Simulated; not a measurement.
# Ru2Zn6, r2SCAN +U: a self-consistent calculation at fixed positions

Program: an electronic-structure code (development build), plane waves with its own PAW datasets. The cell is a slab in vacuum. It was generated, and needn't be a real material.

## Input

Lengths are in Å, energies in eV and positions fractional. Keys for the starting density, mixing and convergence are left out.

```yaml
crystal:
  lattice:
    - [8.231898, 0.0, 0.0]
    - [1.635173, 5.050846, 0.0]
    - [0.0, 0.0, 19.02086046]
  atoms:
    - { symbol: Ru, position: [0.786251, 0.197003, 0.47216644] }
    - { symbol: Ru, position: [0.24033, 0.961359, 0.46925199] }
    - { symbol: Zn, position: [0.006772, 0.854729, 0.52367742] }
    - { symbol: Zn, position: [0.010694, 0.374789, 0.55312222] }
    - { symbol: Zn, position: [0.479684, 0.104624, 0.54232399] }
    - { symbol: Zn, position: [0.536009, 0.564059, 0.53278033] }
    - { symbol: Zn, position: [0.772487, 0.633386, 0.476137] }
    - { symbol: Zn, position: [0.262633, 0.468592, 0.44687779] }
kpoints:
  mp_grid: { grid: [3, 4, 1], shift: [0.0, 0.0, 0.0] }
magnetization:
  spin_polarized: false
scf:
  occupations: { method: fermi_dirac }
  lower_state_search: "off"
hamiltonian:
  pseudopotentials: { kind: paw }
  xc: r2scan
  hubbard:
    projectors: all-electron-ortho-atomic
    sites: [{ species: Ru, l: d, u_eff: 1.98 }]
efield:
  axis: 3
  dipole_correction: true
  amplitude: -0.003
basis:
  ecutwfc: 500
```

## Result

- Free energy: -31722.9361 eV per cell, -3965.3670 eV per atom (its zero depends on the PAW datasets)
- Energy extrapolated to zero smearing: -31722.8193 eV per cell
- Valence electrons: 104
- k-points at the start of the run: 7
- Spin: not polarised

Electrons near each atom are the smooth valence density's integral over a sphere (radii in Å: Ru 1.40, Zn 1.40). The spheres may overlap, only waves up to 11 Å⁻¹ are summed, and the values aren't ionic charges.

| Atom | Electrons |
|---|---|
| Ru 1 | 15.05 |
| Ru 2 | 14.89 |
| Zn 3 | 11.44 |
| Zn 4 | 11.06 |
| Zn 5 | 10.99 |
| Zn 6 | 11.16 |
| Zn 7 | 11.43 |
| Zn 8 | 11.02 |

Eigenvalues of the Hubbard occupation matrices (for one spin):

- Ru 1 4d: 0.67 0.76 0.85 0.86 0.92
- Ru 2 4d: 0.53 0.79 0.85 0.89 0.93

Long-wave Fourier components of the smooth valence density, as the integral over the cell of the density times exp(-iG·r), in electrons:

| h k l | d, Å | Re | Im |
|---|---|---|---|
| 0 0 1 | 19.021 | -100 | -0.27 |
| 0 0 2 | 9.510 | 88.7 | 0.52 |
| 1 0 0 | 7.832 | 5.29 | -0.56 |
| 1 0 1 | 7.242 | -7.21 | -0.52 |
| 1 0 -1 | 7.242 | -2.96 | 0.46 |
| 0 0 3 | 6.340 | -72.2 | -0.73 |
| 1 0 2 | 6.046 | 8.27 | 2.74 |
| 1 0 -2 | 6.046 | 0.72 | 0.58 |
| 0 1 0 | 5.051 | -2.15 | -5.03 |
| 1 1 0 | 5.004 | 5.79 | -6.53 |
| 1 0 3 | 4.928 | -8.30 | -5.78 |
| 1 0 -3 | 4.928 | 0.92 | -2.11 |
| 0 1 1 | 4.882 | 2.57 | 4.35 |
| 0 1 -1 | 4.882 | 0.68 | 4.41 |

This state isn't known to be the ground state.
